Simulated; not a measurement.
# N6Na6B2, r2SCAN: a self-consistent calculation at fixed positions

Program: an electronic-structure code (development build), plane waves with its own PAW datasets. The cell is a known structure type with other elements put in, then strained and with its atoms displaced. It was generated, and needn't be a real material.

## Input

Lengths are in Å, energies in eV and positions fractional. Keys for the starting density, mixing and convergence are left out.

```yaml
crystal:
  lattice:
    - [5.867502, -0.039825, -0.107564]
    - [-0.036943, 5.262511, 0.175445]
    - [-0.099175, 0.17438, 5.325586]
  atoms:
    - { symbol: "N", position: [0.243624, 0.747805, 0.038539] }
    - { symbol: "N", position: [0.756313, 0.230879, 0.966577] }
    - { symbol: Na, position: [0.469369, 0.736342, 0.371823] }
    - { symbol: Na, position: [0.005954, 0.734741, 0.359272] }
    - { symbol: Na, position: [0.96718, 0.244051, 0.632047] }
    - { symbol: Na, position: [0.514844, 0.250584, 0.612584] }
    - { symbol: "N", position: [0.2521, 0.96377, 0.636245] }
    - { symbol: "N", position: [0.239108, 0.548113, 0.645726] }
    - { symbol: "N", position: [0.727643, 0.02653, 0.357037] }
    - { symbol: "N", position: [0.745501, 0.459979, 0.351763] }
    - { symbol: Na, position: [0.757431, 0.744591, 0.929909] }
    - { symbol: Na, position: [0.243513, 0.258144, 0.091804] }
    - { symbol: B, position: [0.245523, 0.771647, 0.796682] }
    - { symbol: B, position: [0.746652, 0.26765, 0.179086] }
kpoints:
  mp_grid: { grid: [3, 4, 4], shift: [0.0, 0.5, 0.5] }
magnetization:
  spin_polarized: false
scf:
  occupations: { method: gaussian, width: 0.1081 }
  lower_state_search: "off"
hamiltonian:
  pseudopotentials: { kind: paw }
  xc: r2scan
basis:
  ecutwfc: 500
```

## Result

- Free energy: -11548.6869 eV per cell, -824.9062 eV per atom (its zero depends on the PAW datasets)
- Energy extrapolated to zero smearing: -11548.6668 eV per cell
- Valence electrons: 90
- k-points at the start of the run: 24
- Spin: not polarised

Electrons near each atom are the smooth valence density's integral over a sphere (radii in Å: N 1.02, Na 1.40, B 1.15). The spheres may overlap, only waves up to 11 Å⁻¹ are summed, and the values aren't ionic charges.

| Atom | Electrons |
|---|---|
| N 1 | 5.07 |
| N 2 | 5.24 |
| Na 3 | 8.93 |
| Na 4 | 8.88 |
| Na 5 | 8.81 |
| Na 6 | 8.82 |
| N 7 | 5.08 |
| N 8 | 4.86 |
| N 9 | 4.75 |
| N 10 | 4.97 |
| Na 11 | 8.23 |
| Na 12 | 8.21 |
| B 13 | 5.62 |
| B 14 | 5.47 |

Long-wave Fourier components of the smooth valence density, as its integral over the cell times exp(-iG·r), in electrons:

| h k l | d, Å | Re | Im |
|---|---|---|---|
| 1 0 0 | 5.864 | 0.57 | 0.47 |
| 0 0 1 | 5.314 | -9.10 | -2.01 |
| 0 1 0 | 5.254 | -1.18 | 0.49 |
| 1 0 -1 | 4.011 | -2.32 | -0.27 |
| 1 -1 0 | 3.937 | -5.69 | -0.25 |
| 1 1 0 | 3.890 | 4.48 | 0.89 |
| 1 0 1 | 3.869 | 6.56 | 1.47 |
| 0 1 1 | 3.865 | 10.1 | 2.56 |
| 0 1 -1 | 3.619 | -9.54 | -1.00 |
| 1 -1 -1 | 3.281 | 9.06 | 1.86 |
| 1 1 1 | 3.176 | -7.02 | 1.90 |
| 1 1 -1 | 3.103 | -8.76 | -1.61 |
| 1 -1 1 | 3.058 | 7.79 | -0.12 |
| 2 0 0 | 2.932 | -10.2 | 1.92 |

This state isn't known to be the ground state.
